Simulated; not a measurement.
# F6Na2Ni2H, a composed functional: a self-consistent calculation at fixed positions

Program: an electronic-structure code (development build), plane waves with its own PAW datasets. The cell is a crystal's, with a point defect. It was generated, and needn't be a real material.

## Input

Lengths are in Å, energies in eV and positions fractional. Keys for the starting density, mixing and convergence are left out.

```yaml
crystal:
  lattice:
    - [3.214373, -0.139183, 0.107815]
    - [1.838493, -5.224204, 0.172338]
    - [-0.263704, 0.174301, -7.579872]
  atoms:
    - { symbol: F, position: [0.926213, 0.146897, 0.770159] }
    - { symbol: F, position: [0.074382, 0.877854, 0.223595] }
    - { symbol: F, position: [0.612923, 0.751748, 0.928753] }
    - { symbol: F, position: [0.35668, 0.249151, 0.437883] }
    - { symbol: F, position: [0.422764, 0.24841, 0.062826] }
    - { symbol: F, position: [0.623791, 0.733099, 0.570442] }
    - { symbol: Na, position: [0.292844, 0.495515, 0.74747] }
    - { symbol: Na, position: [0.756475, 0.522416, 0.246064] }
    - { symbol: Ni, position: [0.000829, 0.977655, 0.996359] }
    - { symbol: Ni, position: [0.972358, 0.01238, 0.469926] }
    - { symbol: H, position: [0.469779, 0.915357, 0.695192] }
kpoints:
  mp_grid: { grid: [6, 4, 3], shift: [0.5, 0.0, 0.5] }
magnetization:
  spin_polarized: false
scf:
  occupations: { method: fermi_dirac }
  lower_state_search: "off"
hamiltonian:
  pseudopotentials: { kind: paw }
  xc: { exchange: r2scan, correlation: pbe }
basis:
  ecutwfc: 500
```

## Result

- Free energy: -19542.6318 eV per cell, -1776.6029 eV per atom (its zero depends on the PAW datasets)
- Energy extrapolated to zero smearing: -19542.4940 eV per cell
- Valence electrons: 97
- k-points at the start of the run: 36
- Spin: not polarised

Electrons near each atom are the smooth valence density's integral over a sphere (radii in Å: F 0.96, Na 1.40, Ni 1.38, H 0.66). The spheres may overlap, only waves up to 11 Å⁻¹ are summed, and the values aren't ionic charges.

| Atom | Electrons |
|---|---|
| F 1 | 6.72 |
| F 2 | 6.79 |
| F 3 | 6.75 |
| F 4 | 6.75 |
| F 5 | 6.73 |
| F 6 | 6.70 |
| Na 7 | 8.28 |
| Na 8 | 8.22 |
| Ni 9 | 17.92 |
| Ni 10 | 17.46 |
| H 11 | 0.44 |

Long-wave Fourier components of the smooth valence density, as the integral over the cell of the density times exp(-iG·r), in electrons:

| h k l | d, Å | Re | Im |
|---|---|---|---|
| 0 0 1 | 7.562 | 2.12 | -1.39 |
| 0 1 0 | 5.136 | 25.0 | 1.32 |
| 0 1 -1 | 4.333 | 1.99 | 6.54 |
| 0 1 1 | 4.169 | 1.44 | 0.26 |
| 0 0 2 | 3.781 | 18.4 | 4.76 |
| 1 1 0 | 3.132 | 23.5 | 1.87 |
| 0 1 -2 | 3.107 | 29.4 | -6.35 |
| 0 1 2 | 2.986 | 34.3 | 5.58 |
| 1 0 0 | 2.983 | 18.4 | 2.87 |
| 1 1 -1 | 2.975 | 4.72 | 2.14 |
| 1 0 -1 | 2.822 | -2.55 | 3.97 |
| 1 1 1 | 2.818 | 1.09 | 1.38 |
| 1 0 1 | 2.730 | 3.19 | -5.41 |
| 0 2 0 | 2.568 | 15.6 | -0.39 |

This state isn't known to be the ground state. Spin polarisation was switched off, and a magnetic state may lie much lower.
